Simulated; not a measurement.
# O6Ti2Ru2, a composed functional: a self-consistent calculation at fixed positions

Program: an electronic-structure code (development build), plane waves with its own PAW datasets. The cell is a known structure type with other elements put in, then strained and with its atoms displaced. It was generated, and needn't be a real material.

## Input

Lengths are in Å, energies in eV and positions fractional. Keys for the starting density, mixing and convergence are left out.

```yaml
crystal:
  lattice:
    - [2.480696, -4.690286, -0.00837]
    - [-0.075314, 2.929203, -4.270563]
    - [3.17249, 4.587808, 0.037495]
  atoms:
    - { symbol: O, position: [0.48591, 0.721732, 0.622063] }
    - { symbol: O, position: [0.258946, 0.146373, 0.642601] }
    - { symbol: O, position: [0.868504, 0.496889, 0.656907] }
    - { symbol: O, position: [0.514805, 0.326186, 0.339071] }
    - { symbol: O, position: [0.761127, 0.929992, 0.341295] }
    - { symbol: O, position: [0.112637, 0.486274, 0.357003] }
    - { symbol: Ti, position: [0.187847, 0.858604, 0.479805] }
    - { symbol: Ti, position: [0.793426, 0.139108, 0.580502] }
    - { symbol: Ru, position: [0.31507, 0.615818, 0.058782] }
    - { symbol: Ru, position: [0.661298, 0.345414, 0.924405] }
kpoints:
  mp_grid: { grid: [4, 4, 4], shift: [0.0, 0.5, 0.5] }
magnetization:
  spin_polarized: false
scf:
  occupations: { method: fermi_dirac, width: 0.1026 }
  lower_state_search: "off"
hamiltonian:
  pseudopotentials: { kind: paw }
  xc: { exchange: r2scan, correlation: pbe }
basis:
  ecutwfc: 500
```

## Result

- Free energy: -20195.4341 eV per cell, -2019.5434 eV per atom (its zero depends on the PAW datasets)
- Energy extrapolated to zero smearing: -20195.3534 eV per cell
- Valence electrons: 92
- k-points at the start of the run: 32
- Spin: not polarised

Electrons near each atom are the smooth valence density's integral over a sphere (radii in Å: O 0.95, Ti 1.40, Ru 1.40). The spheres may overlap, only waves up to 11 Å⁻¹ are summed, and the values aren't ionic charges.

| Atom | Electrons |
|---|---|
| O 1 | 5.82 |
| O 2 | 5.71 |
| O 3 | 5.84 |
| O 4 | 5.80 |
| O 5 | 5.65 |
| O 6 | 5.68 |
| Ti 7 | 12.01 |
| Ti 8 | 11.99 |
| Ru 9 | 14.98 |
| Ru 10 | 15.08 |

Long-wave Fourier components of the smooth valence density, as its integral over the cell times exp(-iG·r), in electrons:

| h k l | d, Å | Re | Im |
|---|---|---|---|
| 0 0 1 | 4.744 | -13.6 | 3.66 |
| 1 0 0 | 4.364 | -8.38 | -0.02 |
| 1 -1 -1 | 4.304 | -9.90 | 3.79 |
| 0 1 0 | 4.283 | -10.4 | -3.84 |
| 1 -1 0 | 3.868 | -15.7 | 1.42 |
| 1 0 -1 | 3.843 | -3.01 | 0.35 |
| 0 1 1 | 3.756 | -11.9 | 0.06 |
| 1 0 1 | 2.815 | -17.8 | -0.37 |
| 0 1 -1 | 2.806 | -22.7 | -2.75 |
| 1 -1 -2 | 2.774 | -24.2 | -0.78 |
| 2 -1 -1 | 2.653 | 14.1 | 1.95 |
| 1 1 0 | 2.606 | 20.1 | 4.23 |
| 1 -2 -1 | 2.588 | 16.6 | -4.18 |
| 1 -1 1 | 2.436 | 6.56 | -2.10 |

This state isn't known to be the ground state.
